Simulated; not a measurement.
# Cr4Si2O8, r2SCAN: a self-consistent calculation at fixed positions

Program: an electronic-structure code (development build), plane waves with its own PAW datasets. The cell matches entry 9006640 of the Crystallography Open Database, at 1.035 times its volume per atom.

## Input

Lengths are in Å, energies in eV and positions fractional. Keys for the starting density, mixing and convergence are left out.

```yaml
crystal:
  lattice:
    - [0.0, 5.6472505, 4.84789226]
    - [2.88328376, 0.0, 4.84789226]
    - [2.88328376, 5.6472505, 0.0]
  atoms:
    - { symbol: Cr, position: [0.48166, 0.48166, 0.76834] }
    - { symbol: Cr, position: [0.76834, 0.76834, 0.48166] }
    - { symbol: Cr, position: [0.51834, 0.51834, 0.23166] }
    - { symbol: Cr, position: [0.23166, 0.23166, 0.51834] }
    - { symbol: Si, position: [0.125, 0.125, 0.125] }
    - { symbol: Si, position: [0.875, 0.875, 0.875] }
    - { symbol: O, position: [0.32268, 0.13702, 0.7757] }
    - { symbol: O, position: [0.13702, 0.32268, 0.2646] }
    - { symbol: O, position: [0.2646, 0.7757, 0.13702] }
    - { symbol: O, position: [0.7757, 0.2646, 0.32268] }
    - { symbol: O, position: [0.67732, 0.86298, 0.2243] }
    - { symbol: O, position: [0.86298, 0.67732, 0.7354] }
    - { symbol: O, position: [0.7354, 0.2243, 0.86298] }
    - { symbol: O, position: [0.2243, 0.7354, 0.67732] }
kpoints:
  mp_grid: { grid: [4, 4, 4], shift: [0.0, 0.5, 0.5] }
magnetization:
  spin_polarized: false
scf:
  occupations: { method: fermi_dirac }
  lower_state_search: "off"
hamiltonian:
  pseudopotentials: { kind: paw }
  xc: r2scan
basis:
  ecutwfc: 500
```

## Result

- Free energy: -19357.9761 eV per cell, -1382.7126 eV per atom (its zero depends on the PAW datasets)
- Energy extrapolated to zero smearing: -19357.6515 eV per cell
- Valence electrons: 112
- k-points at the start of the run: 15
- Spin: not polarised

Electrons near each atom are the smooth valence density's integral over a sphere (radii in Å: Cr 1.40, Si 1.40, O 0.95). The spheres may overlap, only waves up to 11 Å⁻¹ are summed, and the values aren't ionic charges.

| Atom | Electrons |
|---|---|
| Cr 1 | 13.28 |
| Cr 2 | 13.28 |
| Cr 3 | 13.28 |
| Cr 4 | 13.28 |
| Si 5 | 6.92 |
| Si 6 | 6.92 |
| O 7 | 5.85 |
| O 8 | 5.85 |
| O 9 | 5.85 |
| O 10 | 5.85 |
| O 11 | 5.85 |
| O 12 | 5.85 |
| O 13 | 5.85 |
| O 14 | 5.85 |

Long-wave Fourier components of the smooth valence density, as its integral over the cell times exp(-iG·r), in electrons:

| h k l | d, Å | Re | Im |
|---|---|---|---|
| 0 0 1 | 4.538 | -14.2 | 0.00 |
| 0 1 0 | 4.538 | -14.2 | 0.00 |
| 1 0 0 | 4.538 | -14.2 | 0.00 |
| 1 1 1 | 4.538 | 14.2 | 0.00 |
| 0 1 -1 | 3.678 | -0.46 | 0.00 |
| 2 1 1 | 3.678 | 0.46 | 0.00 |
| 1 0 2 | 2.998 | 0.42 | 0.00 |
| 1 -1 1 | 2.998 | -0.42 | 0.00 |
| 2 0 1 | 2.998 | 0.42 | 0.00 |
| 2 1 2 | 2.998 | 0.42 | 0.00 |
| 2 0 2 | 2.824 | -26.2 | 0.00 |
| 1 1 -1 | 2.735 | 27.8 | 0.00 |
| 1 2 0 | 2.735 | -27.8 | 0.00 |
| 2 1 0 | 2.735 | -27.8 | 0.00 |

This state isn't known to be the ground state.
